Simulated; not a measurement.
# SiTe2PtF6Ca, PBE: a self-consistent calculation at fixed positions

Program: an electronic-structure code (development build), plane waves with its own PAW datasets. The cell is a stack of two films. It was generated, and needn't be a real material.

## Input

Lengths are in Å, energies in eV and positions fractional. Keys for the starting density, mixing and convergence are left out.

```yaml
crystal:
  lattice:
    - [4.764385, -0.0433, 0.02676]
    - [-2.419691, 4.191149, 0.001335]
    - [0.066891, 0.042474, 12.038712]
  atoms:
    - { symbol: Si, position: [0.061458, 0.706499, 0.226322] }
    - { symbol: Te, position: [0.392904, 0.366592, 0.349271] }
    - { symbol: Te, position: [0.743318, 0.040193, 0.108306] }
    - { symbol: Pt, position: [0.644137, 0.909282, 0.670726] }
    - { symbol: F, position: [0.949974, 0.938727, 0.565773] }
    - { symbol: F, position: [0.610257, 0.209623, 0.567846] }
    - { symbol: F, position: [0.343738, 0.594812, 0.568124] }
    - { symbol: F, position: [0.328408, 0.892025, 0.778572] }
    - { symbol: F, position: [0.66497, 0.631891, 0.777692] }
    - { symbol: F, position: [0.928934, 0.231639, 0.774825] }
    - { symbol: Ca, position: [0.970432, 0.581242, 0.924502] }
kpoints:
  mp_grid: { grid: [5, 4, 2], shift: [0.5, 0.0, 0.5] }
magnetization:
  spin_polarized: false
scf:
  occupations: { method: fermi_dirac }
  lower_state_search: "off"
hamiltonian:
  pseudopotentials: { kind: paw }
  xc: pbe
basis:
  ecutwfc: 420
```

## Result

- Free energy: -33782.1805 eV per cell, -3071.1073 eV per atom (its zero depends on the PAW datasets)
- Energy extrapolated to zero smearing: -33782.0681 eV per cell
- Valence electrons: 106
- k-points at the start of the run: 20
- Spin: not polarised

Electrons near each atom are the smooth valence density's integral over a sphere (radii in Å: Si 1.40, Te 1.40, Pt 1.40, F 0.96, Ca 1.40). The spheres may overlap, only waves up to 11 Å⁻¹ are summed, and the values aren't ionic charges.

| Atom | Electrons |
|---|---|
| Si 1 | 2.66 |
| Te 2 | 13.77 |
| Te 3 | 14.03 |
| Pt 4 | 17.68 |
| F 5 | 6.69 |
| F 6 | 6.63 |
| F 7 | 6.65 |
| F 8 | 6.72 |
| F 9 | 6.74 |
| F 10 | 6.72 |
| Ca 11 | 8.30 |

Long-wave Fourier components of the smooth valence density, as its integral over the cell times exp(-iG·r), in electrons:

| h k l | d, Å | Re | Im |
|---|---|---|---|
| 0 0 1 | 12.038 | -11.9 | 22.8 |
| 0 0 2 | 6.019 | -13.4 | -16.1 |
| 0 1 0 | 4.169 | 11.8 | 2.77 |
| 1 -1 0 | 4.169 | -0.30 | 20.9 |
| 1 0 0 | 4.104 | -11.9 | 18.7 |
| 0 0 3 | 4.013 | 4.29 | -4.93 |
| 0 1 1 | 3.948 | -15.7 | 11.8 |
| 1 -1 1 | 3.947 | -22.7 | -12.7 |
| 1 -1 -1 | 3.932 | -6.36 | 8.51 |
| 0 1 -1 | 3.931 | 17.5 | -5.32 |
| 1 0 1 | 3.900 | 5.15 | 9.43 |
| 1 0 -1 | 3.869 | 27.5 | 8.32 |
| 0 1 2 | 3.439 | 3.34 | -32.9 |
| 1 -1 2 | 3.437 | 21.9 | 3.14 |

This state isn't known to be the ground state.
